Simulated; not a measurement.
# CH4, a composed functional: a self-consistent calculation at fixed positions

Program: an electronic-structure code (development build), plane waves with its own PAW datasets. The system is an isolated atom, molecule or cluster in a periodic box.

## Input

Lengths are in Å, energies in eV and positions fractional. Keys for the starting density, mixing and convergence are left out.

```yaml
crystal:
  lattice:
    - [10.892081, 0.0, 0.0]
    - [0.0, 10.869339, 0.0]
    - [0.0, 0.0, 11.008234]
  atoms:
    - { symbol: C, position: [0.485146865, 0.523931403, 0.510550082] }
    - { symbol: H, position: [0.572481093, 0.571586573, 0.511469754] }
    - { symbol: H, position: [0.427518907, 0.562551042, 0.576992019] }
    - { symbol: H, position: [0.500981415, 0.428413427, 0.527404886] }
    - { symbol: H, position: [0.446174914, 0.532680345, 0.423007981] }
kpoints:
  mp_grid: { grid: [1, 1, 1], shift: [0.0, 0.0, 0.0] }
magnetization:
  spin_polarized: false
scf:
  occupations: { method: fermi_dirac }
  lower_state_search: "off"
hamiltonian:
  pseudopotentials: { kind: paw }
  xc: { exchange: r2scan, correlation: pbesol }
basis:
  ecutwfc: 500
```

## Result

- Free energy: -318.4748 eV per cell, -63.6950 eV per atom (its zero depends on the PAW datasets)
- Energy extrapolated to zero smearing: -318.4748 eV per cell
- Valence electrons: 8
- k-points at the start of the run: 1
- Spin: not polarised

Electrons near each atom are the smooth valence density's integral over a sphere (radii in Å: C 1.06, H 0.66). The spheres may overlap, only waves up to 11 Å⁻¹ are summed, and the values aren't ionic charges.

| Atom | Electrons |
|---|---|
| C 1 | 4.73 |
| H 2 | 0.89 |
| H 3 | 0.93 |
| H 4 | 0.91 |
| H 5 | 0.92 |

Long-wave Fourier components of the smooth valence density, as its integral over the cell times exp(-iG·r), in electrons:

| h k l | d, Å | Re | Im |
|---|---|---|---|
| 0 0 1 | 11.008 | -7.48 | 0.49 |
| 1 0 0 | 10.892 | -7.46 | -0.67 |
| 0 1 0 | 10.869 | -7.39 | 1.14 |
| 1 0 1 | 7.743 | 7.03 | 0.13 |
| 1 0 -1 | 7.743 | 6.95 | 1.02 |
| 0 1 1 | 7.734 | 6.85 | -1.48 |
| 0 1 -1 | 7.734 | 6.99 | -0.62 |
| 1 1 0 | 7.694 | 6.99 | -0.37 |
| 1 -1 0 | 7.694 | 6.80 | 1.66 |
| 1 1 1 | 6.306 | -6.51 | 0.80 |
| 1 1 -1 | 6.306 | -6.56 | -0.04 |
| 1 -1 1 | 6.306 | -6.48 | -1.13 |
| 1 -1 -1 | 6.306 | -6.31 | -1.85 |
| 0 0 2 | 5.504 | 6.13 | -0.87 |

This state isn't known to be the ground state.
